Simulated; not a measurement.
# La2I2, PBE: a self-consistent calculation at fixed positions

Program: an electronic-structure code (development build), plane waves with its own PAW datasets. The cell is a crystal's, with a point defect. It was generated, and needn't be a real material.

## Input

Lengths are in Å, energies in eV and positions fractional. Keys for the starting density, mixing and convergence are left out.

```yaml
crystal:
  lattice:
    - [2.369631, 3.715491, 0.12505]
    - [-2.341119, 3.69903, 0.025893]
    - [-2.109368, 1.439555, 10.735947]
  atoms:
    - { symbol: La, position: [0.398187, 0.27387, 0.141244] }
    - { symbol: La, position: [0.651803, 0.722962, 0.834878] }
    - { symbol: I, position: [0.843268, 0.362639, 0.332729] }
    - { symbol: I, position: [0.232183, 0.530292, 0.647557] }
kpoints:
  mp_grid: { grid: [5, 5, 2], shift: [0.0, 0.0, 0.5] }
magnetization:
  spin_polarized: false
scf:
  occupations: { method: fermi_dirac }
  lower_state_search: "off"
hamiltonian:
  pseudopotentials: { kind: paw }
  xc: pbe
basis:
  ecutwfc: 420
```

## Result

- Free energy: -27529.1355 eV per cell, -6882.2839 eV per atom (its zero depends on the PAW datasets)
- Energy extrapolated to zero smearing: -27529.0205 eV per cell
- Valence electrons: 56
- k-points at the start of the run: 25
- Spin: not polarised

Electrons near each atom are the smooth valence density's integral over a sphere (radii in Å: La 1.40, I 1.40). The spheres may overlap, only waves up to 11 Å⁻¹ are summed, and the values aren't ionic charges.

| Atom | Electrons |
|---|---|
| La 1 | 8.12 |
| La 2 | 8.11 |
| I 3 | 15.13 |
| I 4 | 15.12 |

Long-wave Fourier components of the smooth valence density, as its integral over the cell times exp(-iG·r), in electrons:

| h k l | d, Å | Re | Im |
|---|---|---|---|
| 0 0 1 | 10.746 | -6.38 | -0.24 |
| 0 0 2 | 5.373 | -16.1 | -2.14 |
| 1 0 0 | 3.982 | 0.26 | -0.73 |
| 0 1 1 | 3.926 | -9.02 | -0.33 |
| 0 1 0 | 3.861 | -21.7 | -6.97 |
| 1 0 -1 | 3.817 | -20.5 | 6.45 |
| 1 1 0 | 3.664 | -2.02 | 1.34 |
| 1 0 1 | 3.657 | 3.58 | -1.61 |
| 1 1 1 | 3.643 | -18.0 | -3.70 |
| 0 0 3 | 3.582 | 12.9 | 2.03 |
| 0 1 2 | 3.535 | 8.07 | 6.89 |
| 0 1 -1 | 3.399 | 26.2 | 4.98 |
| 1 1 -1 | 3.317 | 7.00 | 2.64 |
| 1 0 -2 | 3.305 | 22.9 | -8.16 |

This state isn't known to be the ground state.
